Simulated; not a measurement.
# MnSnIr, ωPBEh: a self-consistent calculation at fixed positions

Program: an electronic-structure code (development build), plane waves with its own PAW datasets. The cell is strained, with displaced atoms. It was generated, and needn't be a real material.

## Input

Lengths are in Å, energies in eV and positions fractional. Keys for the starting density, mixing and convergence are left out.

```yaml
crystal:
  lattice:
    - [0.007284, 3.118386, 3.172401]
    - [3.177084, -0.0046, 3.184285]
    - [3.156341, 3.109528, 0.016142]
  atoms:
    - { symbol: Mn, position: [0.006779, 0.984786, 0.982412], spin: 4.5 }
    - { symbol: Sn, position: [0.186142, 0.211557, 0.337596] }
    - { symbol: Ir, position: [0.500169, 0.458277, 0.518107], spin: 1.0 }
kpoints:
  mp_grid: { grid: [3, 3, 3], shift: [0, 0, 0] }
magnetization:
  spin_polarized: true
scf:
  occupations: { method: fermi_dirac }
hamiltonian:
  pseudopotentials: { kind: paw }
  xc: wpbeh
basis:
  ecutwfc: 420
```

## Result

The hybrid ran on the mesh above. Its free energy and density were then corrected to a 5×5×5 mesh, by adding the change that a PBE run showed between the two meshes.

- Free energy: -21848.6554 eV per cell, -7282.8851 eV per atom (its zero depends on the PAW datasets)
- Valence electrons: 46
- k-points at the start of the run: 14
- Spin: collinear
- Total spin moment of the cell: about 4.5 μB

Electrons near each atom are the smooth valence density's integral over a sphere (radii in Å: Mn 1.40, Sn 1.40, Ir 1.40). The spheres may overlap, only waves up to 11 Å⁻¹ are summed, and the values aren't ionic charges. The spin moments are the program's own, from other spheres that don't overlap.

| Atom | Electrons | Spin moment, μB |
|---|---|---|
| Mn 1 | 14.04 | 4.11 |
| Sn 2 | 12.61 | -0.04 |
| Ir 3 | 15.94 | 0.22 |

Long-wave Fourier components of the smooth valence density, as the integral over the cell of the density times exp(-iG·r), in electrons:

| h k l | d, Å | Re | Im |
|---|---|---|---|
| 0 1 0 | 3.651 | 2.22 | -11.1 |
| 1 1 1 | 3.644 | -1.28 | 9.49 |
| 1 0 0 | 3.633 | 3.29 | -9.09 |
| 0 0 1 | 3.619 | -5.29 | -5.33 |
| 1 1 0 | 3.170 | 13.9 | -1.90 |
| 0 1 1 | 3.163 | 12.6 | 6.37 |
| 1 0 1 | 3.116 | 12.4 | 0.80 |
| 1 2 1 | 2.249 | 20.2 | 6.91 |
| 1 0 -1 | 2.229 | 18.5 | 4.35 |
| 1 -1 0 | 2.225 | 20.7 | -1.98 |
| 2 1 1 | 2.224 | 20.3 | 4.81 |
| 0 1 -1 | 2.221 | 18.8 | 6.59 |
| 1 1 2 | 2.215 | 20.0 | -0.16 |
| 1 2 0 | 1.913 | -1.17 | 1.49 |

This state isn't known to be the ground state. The atoms' spin moments are those before the correction to the finer mesh.
